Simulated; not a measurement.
# Ge8Rh16, PBE: a self-consistent calculation at fixed positions

Program: an electronic-structure code (development build), plane waves with its own PAW datasets. The cell is strained, with displaced atoms. It was generated, and needn't be a real material.

## Input

Lengths are in Å, energies in eV and positions fractional. Keys for the starting density, mixing and convergence are left out.

```yaml
crystal:
  lattice:
    - [7.415877, -0.049208, 0.028423]
    - [-0.035362, 5.338252, 0.029371]
    - [0.030038, 0.043193, 7.740079]
  atoms:
    - { symbol: Ge, position: [0.617711, 0.700628, 0.114354] }
    - { symbol: Ge, position: [0.588466, 0.688137, 0.648793] }
    - { symbol: Ge, position: [0.416551, 0.315775, 0.389141] }
    - { symbol: Ge, position: [0.400006, 0.262196, 0.848016] }
    - { symbol: Ge, position: [0.116587, 0.72487, 0.345282] }
    - { symbol: Ge, position: [0.135694, 0.73019, 0.895937] }
    - { symbol: Ge, position: [0.891023, 0.207046, 0.126814] }
    - { symbol: Ge, position: [0.899876, 0.226282, 0.642318] }
    - { symbol: Rh, position: [0.214042, 0.062314, 0.106932] }
    - { symbol: Rh, position: [0.189111, 0.021101, 0.649566] }
    - { symbol: Rh, position: [0.826429, 0.007896, 0.370737] }
    - { symbol: Rh, position: [0.761829, 0.006091, 0.888666] }
    - { symbol: Rh, position: [0.699946, 0.492553, 0.367831] }
    - { symbol: Rh, position: [0.712618, 0.522252, 0.893031] }
    - { symbol: Rh, position: [0.304453, 0.558044, 0.098255] }
    - { symbol: Rh, position: [0.274049, 0.535927, 0.629837] }
    - { symbol: Rh, position: [0.60307, 0.151313, 0.1517] }
    - { symbol: Rh, position: [0.585797, 0.139383, 0.613005] }
    - { symbol: Rh, position: [0.449483, 0.819328, 0.378269] }
    - { symbol: Rh, position: [0.448323, 0.779102, 0.894414] }
    - { symbol: Rh, position: [0.058605, 0.356123, 0.374736] }
    - { symbol: Rh, position: [0.072687, 0.292299, 0.879117] }
    - { symbol: Rh, position: [0.952497, 0.698637, 0.100895] }
    - { symbol: Rh, position: [0.954015, 0.621278, 0.631139] }
kpoints:
  mp_grid: { grid: [3, 4, 3], shift: [0.0, 0.5, 0.5] }
magnetization:
  spin_polarized: false
scf:
  occupations: { method: fermi_dirac, width: 0.0979 }
  lower_state_search: "off"
hamiltonian:
  pseudopotentials: { kind: paw }
  xc: pbe
basis:
  ecutwfc: 420
```

## Result

- Free energy: -136800.7645 eV per cell, -5700.0319 eV per atom (its zero depends on the PAW datasets)
- Energy extrapolated to zero smearing: -136800.5087 eV per cell
- Valence electrons: 384
- k-points at the start of the run: 18
- Spin: not polarised

Electrons near each atom are the smooth valence density's integral over a sphere (radii in Å: Ge 1.40, Rh 1.40). The spheres may overlap, only waves up to 11 Å⁻¹ are summed, and the values aren't ionic charges.

| Atom | Electrons |
|---|---|
| Ge 1 | 14.55 |
| Ge 2 | 13.88 |
| Ge 3 | 13.62 |
| Ge 4 | 13.55 |
| Ge 5 | 14.21 |
| Ge 6 | 14.51 |
| Ge 7 | 14.30 |
| Ge 8 | 14.23 |
| Rh 9 | 16.62 |
| Rh 10 | 16.55 |
| Rh 11 | 16.73 |
| Rh 12 | 16.79 |
| Rh 13 | 16.74 |
| Rh 14 | 17.03 |
| Rh 15 | 17.05 |
| Rh 16 | 16.82 |
| Rh 17 | 16.90 |
| Rh 18 | 16.74 |
| Rh 19 | 16.62 |
| Rh 20 | 17.42 |
| Rh 21 | 17.05 |
| Rh 22 | 17.04 |
| Rh 23 | 17.03 |
| Rh 24 | 16.86 |

Long-wave Fourier components of the smooth valence density, as its integral over the cell times exp(-iG·r), in electrons:

| h k l | d, Å | Re | Im |
|---|---|---|---|
| 0 0 1 | 7.739 | 12.1 | 2.46 |
| 1 0 0 | 7.415 | 1.09 | 2.62 |
| 1 0 1 | 5.375 | 9.62 | -1.61 |
| 0 1 0 | 5.338 | -13.6 | 3.82 |
| 1 0 -1 | 5.333 | -8.78 | 0.26 |
| 0 1 1 | 4.417 | 8.53 | 9.26 |
| 0 1 -1 | 4.371 | 4.60 | 13.7 |
| 1 -1 0 | 4.360 | -14.6 | 22.5 |
| 1 1 0 | 4.305 | 4.70 | -1.65 |
| 0 0 2 | 3.870 | 3.16 | 1.01 |
| 1 -1 -1 | 3.806 | 11.7 | -0.67 |
| 1 -1 1 | 3.791 | 6.98 | 4.71 |
| 1 1 1 | 3.784 | 10.1 | -14.1 |
| 1 1 -1 | 3.741 | -7.37 | 2.76 |

This state isn't known to be the ground state.
